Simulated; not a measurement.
# Ag2Se4Ga2, r2SCAN: a self-consistent calculation at fixed positions

Program: an electronic-structure code (development build), plane waves with its own PAW datasets. The cell is a crystal's, with a point defect. It was generated, and needn't be a real material.

## Input

Lengths are in Å, energies in eV and positions fractional. Keys for the starting density, mixing and convergence are left out.

```yaml
crystal:
  lattice:
    - [0.005721, 6.027951, -0.013575]
    - [5.965664, 0.005721, -0.047612]
    - [3.02893, 3.029163, -5.412675]
  atoms:
    - { symbol: Ag, position: [0.081033, 0.069629, 0.937916] }
    - { symbol: Ag, position: [0.757629, 0.168162, 0.557265] }
    - { symbol: Se, position: [0.525684, 0.491756, 0.009266] }
    - { symbol: Ga, position: [0.211298, 0.722219, 0.553109] }
    - { symbol: Se, position: [0.359452, 0.431898, 0.754612] }
    - { symbol: Se, position: [0.592161, 0.12215, 0.200856] }
    - { symbol: Ga, position: [0.903213, 0.801006, 0.726924] }
    - { symbol: Se, position: [0.166121, 0.668519, 0.220985] }
kpoints:
  mp_grid: { grid: [4, 4, 4], shift: [0.0, 0.5, 0.0] }
magnetization:
  spin_polarized: false
scf:
  occupations: { method: fermi_dirac, width: 0.1021 }
  lower_state_search: "off"
hamiltonian:
  pseudopotentials: { kind: paw }
  xc: r2scan
basis:
  ecutwfc: 500
```

## Result

- Free energy: -44695.9902 eV per cell, -5586.9988 eV per atom (its zero depends on the PAW datasets)
- Energy extrapolated to zero smearing: -44695.9186 eV per cell
- Valence electrons: 128
- k-points at the start of the run: 32
- Spin: not polarised

Electrons near each atom are the smooth valence density's integral over a sphere (radii in Å: Ag 1.40, Se 1.40, Ga 1.40). The spheres may overlap, only waves up to 11 Å⁻¹ are summed, and the values aren't ionic charges.

| Atom | Electrons |
|---|---|
| Ag 1 | 18.26 |
| Ag 2 | 17.99 |
| Se 3 | 15.33 |
| Ga 4 | 12.82 |
| Se 5 | 15.51 |
| Se 6 | 15.21 |
| Ga 7 | 12.75 |
| Se 8 | 15.00 |

Long-wave Fourier components of the smooth valence density, as its integral over the cell times exp(-iG·r), in electrons:

| h k l | d, Å | Re | Im |
|---|---|---|---|
| 0 0 1 | 5.381 | 8.42 | 13.2 |
| 1 0 1 | 5.269 | -6.80 | 0.58 |
| 0 1 1 | 5.253 | -2.85 | -9.89 |
| 1 0 0 | 5.249 | 0.16 | -8.99 |
| 0 1 0 | 5.182 | 1.37 | -3.44 |
| 1 1 1 | 4.244 | 1.09 | -11.4 |
| 1 -1 0 | 4.236 | -1.27 | 0.43 |
| 1 1 2 | 3.356 | 55.4 | -49.1 |
| 1 -1 -1 | 3.342 | 40.8 | -46.7 |
| 1 -1 1 | 3.315 | 33.0 | 28.3 |
| 1 1 0 | 3.309 | 43.5 | 39.3 |
| 0 1 2 | 3.096 | 10.7 | -10.2 |
| 1 0 2 | 3.089 | 11.2 | 15.6 |
| 1 0 -1 | 3.077 | -6.87 | -18.2 |

This state isn't known to be the ground state.
